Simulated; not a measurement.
# O2Sb4Ba4Mn4, PBE: a self-consistent calculation at fixed positions

Program: an electronic-structure code (development build), plane waves with its own PAW datasets. The cell matches entry 7221468 of the Crystallography Open Database, at 0.988 times its volume per atom.

## Input

Lengths are in Å, energies in eV and positions fractional. Keys for the starting density, mixing and convergence are left out.

```yaml
crystal:
  lattice:
    - [4.690662, 0.0, 0.0]
    - [-2.345331, 4.062233, 0.0]
    - [0.0, 0.0, 19.957723]
  atoms:
    - { symbol: O, position: [0.3333, 0.6667, 0.75] }
    - { symbol: O, position: [0.6666, 0.3333, 0.25] }
    - { symbol: Sb, position: [0.3333, 0.6667, 0.3873] }
    - { symbol: Sb, position: [0.6666, 0.3333, 0.8873] }
    - { symbol: Sb, position: [0.3333, 0.6667, 0.1127] }
    - { symbol: Sb, position: [0.6667, 0.3334, 0.6127] }
    - { symbol: Ba, position: [0.0, 0.0, 0.25] }
    - { symbol: Ba, position: [0.0, 0.0, 0.75] }
    - { symbol: Ba, position: [0.0, 0.0, 0.0] }
    - { symbol: Ba, position: [0.0, 0.0, 0.5] }
    - { symbol: Mn, position: [0.3333, 0.6667, 0.6495] }
    - { symbol: Mn, position: [0.6666, 0.3333, 0.1495] }
    - { symbol: Mn, position: [0.3333, 0.6667, 0.8505] }
    - { symbol: Mn, position: [0.6667, 0.3334, 0.3505] }
kpoints:
  mp_grid: { grid: [5, 5, 1], shift: [0.0, 0.0, 0.0] }
magnetization:
  spin_polarized: false
scf:
  occupations: { method: fermi_dirac }
  lower_state_search: "off"
hamiltonian:
  pseudopotentials: { kind: paw }
  xc: pbe
basis:
  ecutwfc: 420
```

## Result

- Free energy: -66468.5186 eV per cell, -4747.7513 eV per atom (its zero depends on the PAW datasets)
- Energy extrapolated to zero smearing: -66468.0770 eV per cell
- Valence electrons: 172
- k-points at the start of the run: 13
- Spin: not polarised

Electrons near each atom are the smooth valence density's integral over a sphere (radii in Å: O 0.95, Sb 1.40, Ba 1.40, Mn 1.40). The spheres may overlap, only waves up to 11 Å⁻¹ are summed, and the values aren't ionic charges.

| Atom | Electrons |
|---|---|
| O 1 | 5.60 |
| O 2 | 5.60 |
| Sb 3 | 13.14 |
| Sb 4 | 13.14 |
| Sb 5 | 13.14 |
| Sb 6 | 13.14 |
| Ba 7 | 7.41 |
| Ba 8 | 7.41 |
| Ba 9 | 7.36 |
| Ba 10 | 7.36 |
| Mn 11 | 14.28 |
| Mn 12 | 14.28 |
| Mn 13 | 14.28 |
| Mn 14 | 14.28 |

Long-wave Fourier components of the smooth valence density, as its integral over the cell times exp(-iG·r), in electrons:

| h k l | d, Å | Re | Im |
|---|---|---|---|
| 0 0 2 | 9.979 | -20.5 | 0.00 |
| 0 0 4 | 4.989 | -52.0 | 0.00 |
| 0 1 0 | 4.062 | -30.0 | 0.01 |
| 1 0 0 | 4.062 | -30.0 | -0.01 |
| 1 -1 0 | 4.062 | -30.0 | -0.02 |
| 0 1 1 | 3.981 | -17.8 | 0.00 |
| 0 1 -1 | 3.981 | 17.9 | -0.01 |
| 1 0 1 | 3.981 | 17.8 | 0.00 |
| 1 0 -1 | 3.981 | -17.9 | -0.01 |
| 1 -1 1 | 3.981 | -17.8 | -0.01 |
| 1 -1 -1 | 3.981 | 17.8 | 0.01 |
| 0 1 2 | 3.762 | 8.71 | 0.00 |
| 0 1 -2 | 3.762 | 8.71 | 0.00 |
| 1 0 2 | 3.762 | 8.71 | 0.00 |

This state isn't known to be the ground state.
